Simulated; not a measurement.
# Nb2Br10, r2SCAN: a self-consistent calculation at fixed positions

Program: an electronic-structure code (development build), plane waves with its own PAW datasets. The cell is strained, with displaced atoms. It was generated, and needn't be a real material.

## Input

Lengths are in Å, energies in eV and positions fractional. Keys for the starting density, mixing and convergence are left out.

```yaml
crystal:
  lattice:
    - [6.536618, -0.054224, -0.027279]
    - [-3.18902, 6.193131, 0.109147]
    - [-0.158692, -3.304269, 8.651321]
  atoms:
    - { symbol: Nb, position: [0.889998, 0.772755, 0.282614] }
    - { symbol: Nb, position: [0.116231, 0.235338, 0.721563] }
    - { symbol: Br, position: [0.238701, 0.177212, 0.456986] }
    - { symbol: Br, position: [0.763024, 0.819067, 0.543783] }
    - { symbol: Br, position: [0.119294, 0.616068, 0.348878] }
    - { symbol: Br, position: [0.883009, 0.380517, 0.642583] }
    - { symbol: Br, position: [0.688025, 0.994688, 0.244804] }
    - { symbol: Br, position: [0.314745, 0.005828, 0.744509] }
    - { symbol: Br, position: [0.549683, 0.424545, 0.162425] }
    - { symbol: Br, position: [0.461149, 0.59601, 0.840742] }
    - { symbol: Br, position: [0.083774, 0.818434, 0.062861] }
    - { symbol: Br, position: [0.905644, 0.172301, 0.935713] }
kpoints:
  mp_grid: { grid: [3, 3, 2], shift: [0.0, 0.5, 0.5] }
magnetization:
  spin_polarized: false
scf:
  occupations: { method: fermi_dirac }
  lower_state_search: "off"
hamiltonian:
  pseudopotentials: { kind: paw }
  xc: r2scan
basis:
  ecutwfc: 500
```

## Result

- Free energy: -37067.5467 eV per cell, -3088.9622 eV per atom (its zero depends on the PAW datasets)
- Energy extrapolated to zero smearing: -37067.5465 eV per cell
- Valence electrons: 96
- k-points at the start of the run: 9
- Spin: not polarised

Electrons near each atom are the smooth valence density's integral over a sphere (radii in Å: Nb 1.40, Br 1.40). The spheres may overlap, only waves up to 11 Å⁻¹ are summed, and the values aren't ionic charges.

| Atom | Electrons |
|---|---|
| Nb 1 | 11.40 |
| Nb 2 | 11.32 |
| Br 3 | 6.21 |
| Br 4 | 6.20 |
| Br 5 | 6.16 |
| Br 6 | 6.15 |
| Br 7 | 6.11 |
| Br 8 | 6.11 |
| Br 9 | 6.18 |
| Br 10 | 6.14 |
| Br 11 | 6.12 |
| Br 12 | 6.10 |

Long-wave Fourier components of the smooth valence density, as the integral over the cell of the density times exp(-iG·r), in electrons:

| h k l | d, Å | Re | Im |
|---|---|---|---|
| 0 0 1 | 8.701 | -5.90 | -0.15 |
| 0 1 -1 | 5.831 | -23.8 | 0.30 |
| 0 1 0 | 5.794 | 5.61 | 0.66 |
| 1 -1 0 | 5.697 | 16.8 | 0.36 |
| 1 0 0 | 5.689 | 19.2 | 0.34 |
| 1 0 -1 | 5.220 | -19.7 | 0.96 |
| 1 -1 1 | 5.140 | -17.6 | 0.52 |
| 1 -1 -1 | 4.464 | 10.8 | 0.74 |
| 1 0 1 | 4.406 | 8.19 | 0.06 |
| 0 0 2 | 4.351 | -18.2 | -0.21 |
| 0 1 -2 | 4.247 | 6.77 | -0.10 |
| 0 1 1 | 4.204 | 18.9 | 0.44 |
| 1 0 -2 | 3.809 | -5.62 | 0.28 |
| 1 -1 2 | 3.745 | -7.93 | 0.04 |

This state isn't known to be the ground state.
